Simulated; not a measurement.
# CdIr5, PBE: a self-consistent calculation at fixed positions

Program: an electronic-structure code (development build), plane waves with its own PAW datasets. The cell is a known structure type with other elements put in, at an estimated volume. It was generated, and needn't be a real material.

## Input

Lengths are in Å, energies in eV and positions fractional. Keys for the starting density, mixing and convergence are left out.

```yaml
crystal:
  lattice:
    - [2.587591, 4.481835, 0.0]
    - [-2.587591, 4.481835, 0.0]
    - [0.0, 0.0, 4.243301]
  atoms:
    - { symbol: Cd, position: [0.0, 0.0, 0.0] }
    - { symbol: Ir, position: [0.5, 0.5, 0.5] }
    - { symbol: Ir, position: [0.5, 0.0, 0.5] }
    - { symbol: Ir, position: [0.0, 0.5, 0.5] }
    - { symbol: Ir, position: [0.3333, 0.3334, 0.0] }
    - { symbol: Ir, position: [0.6666, 0.6667, 0.0] }
kpoints:
  mp_grid: { grid: [4, 4, 4], shift: [0.0, 0.0, 0.0] }
magnetization:
  spin_polarized: false
scf:
  occupations: { method: fermi_dirac, width: 0.0216 }
  lower_state_search: "off"
hamiltonian:
  pseudopotentials: { kind: paw }
  xc: pbe
basis:
  ecutwfc: 420
```

## Result

- Free energy: -67928.1074 eV per cell, -11321.3512 eV per atom (its zero depends on the PAW datasets)
- Energy extrapolated to zero smearing: -67928.1014 eV per cell
- Valence electrons: 105
- k-points at the start of the run: 21
- Spin: not polarised

Electrons near each atom are the smooth valence density's integral over a sphere (radii in Å: Cd 1.40, Ir 1.40). The spheres may overlap, only waves up to 11 Å⁻¹ are summed, and the values aren't ionic charges.

| Atom | Electrons |
|---|---|
| Cd 1 | 18.62 |
| Ir 2 | 16.33 |
| Ir 3 | 16.33 |
| Ir 4 | 16.33 |
| Ir 5 | 16.20 |
| Ir 6 | 16.20 |

Long-wave Fourier components of the smooth valence density, as its integral over the cell times exp(-iG·r), in electrons:

| h k l | d, Å | Re | Im |
|---|---|---|---|
| 0 1 0 | 4.482 | -9.87 | 0.00 |
| 1 0 0 | 4.482 | -9.87 | 0.00 |
| 1 1 0 | 4.482 | -9.87 | 0.00 |
| 0 0 1 | 4.243 | 3.27 | 0.00 |
| 0 1 1 | 3.081 | 13.6 | 0.00 |
| 0 1 -1 | 3.081 | 13.6 | 0.00 |
| 1 0 1 | 3.081 | 13.6 | 0.00 |
| 1 0 -1 | 3.081 | 13.6 | 0.00 |
| 1 1 1 | 3.081 | 13.6 | 0.00 |
| 1 1 -1 | 3.081 | 13.6 | 0.00 |
| 1 -1 0 | 2.588 | 20.3 | 0.01 |
| 1 2 0 | 2.588 | 20.3 | -0.01 |
| 2 1 0 | 2.588 | 20.3 | 0.01 |
| 0 2 0 | 2.241 | 24.2 | 0.00 |

This state isn't known to be the ground state.
